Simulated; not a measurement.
# BaSnAg2Se4, PBE: a self-consistent calculation at fixed positions

Program: an electronic-structure code (development build), plane waves with its own PAW datasets. The cell is strained, with displaced atoms. It was generated, and needn't be a real material.

## Input

Lengths are in Å, energies in eV and positions fractional. Keys for the starting density, mixing and convergence are left out.

```yaml
crystal:
  lattice:
    - [-3.679919, 3.787202, 4.398619]
    - [3.583841, -3.696312, 4.23487]
    - [3.695434, 3.711032, -4.316865]
  atoms:
    - { symbol: Ba, position: [0.003922, 0.994575, 0.001649] }
    - { symbol: Sn, position: [0.507067, 0.509839, 0.000334] }
    - { symbol: Ag, position: [0.687116, 0.233989, 0.512593] }
    - { symbol: Ag, position: [0.330337, 0.808108, 0.503132] }
    - { symbol: Se, position: [0.541212, 0.551467, 0.421617] }
    - { symbol: Se, position: [0.118734, 0.127289, 0.562462] }
    - { symbol: Se, position: [0.491074, 0.8947, 0.026501] }
    - { symbol: Se, position: [0.886405, 0.461014, 0.98411] }
kpoints:
  mp_grid: { grid: [3, 3, 4], shift: [0.0, 0.5, 0.5] }
magnetization:
  spin_polarized: false
scf:
  occupations: { method: fermi_dirac }
  lower_state_search: "off"
hamiltonian:
  pseudopotentials: { kind: paw }
  xc: pbe
basis:
  ecutwfc: 420
```

## Result

- Free energy: -49036.6810 eV per cell, -6129.5851 eV per atom (its zero depends on the PAW datasets)
- Energy extrapolated to zero smearing: -49036.6693 eV per cell
- Valence electrons: 126
- k-points at the start of the run: 18
- Spin: not polarised

Electrons near each atom are the smooth valence density's integral over a sphere (radii in Å: Ba 1.40, Sn 1.40, Ag 1.40, Se 1.40). The spheres may overlap, only waves up to 11 Å⁻¹ are summed, and the values aren't ionic charges.

| Atom | Electrons |
|---|---|
| Ba 1 | 7.31 |
| Sn 2 | 12.16 |
| Ag 3 | 18.05 |
| Ag 4 | 17.96 |
| Se 5 | 15.05 |
| Se 6 | 14.92 |
| Se 7 | 15.03 |
| Se 8 | 15.00 |

Long-wave Fourier components of the smooth valence density, as its integral over the cell times exp(-iG·r), in electrons:

| h k l | d, Å | Re | Im |
|---|---|---|---|
| 1 0 0 | 5.721 | -25.9 | 3.64 |
| 1 0 -1 | 5.626 | 5.65 | 0.61 |
| 0 1 -1 | 5.600 | -21.0 | 5.41 |
| 0 1 0 | 5.503 | -3.06 | -0.47 |
| 0 0 1 | 5.234 | -12.5 | -0.64 |
| 1 -1 0 | 5.210 | -10.2 | 0.63 |
| 1 1 -1 | 4.315 | -35.5 | 5.66 |
| 1 -1 1 | 3.748 | 1.23 | 0.14 |
| 1 -1 -1 | 3.639 | -3.20 | 4.04 |
| 2 0 -1 | 3.375 | 31.8 | 33.0 |
| 1 1 -2 | 3.331 | 26.8 | -40.2 |
| 1 1 0 | 3.328 | 27.9 | -39.9 |
| 0 2 -1 | 3.274 | 38.2 | 31.2 |
| 2 -1 0 | 3.135 | 14.4 | -21.0 |

This state isn't known to be the ground state.
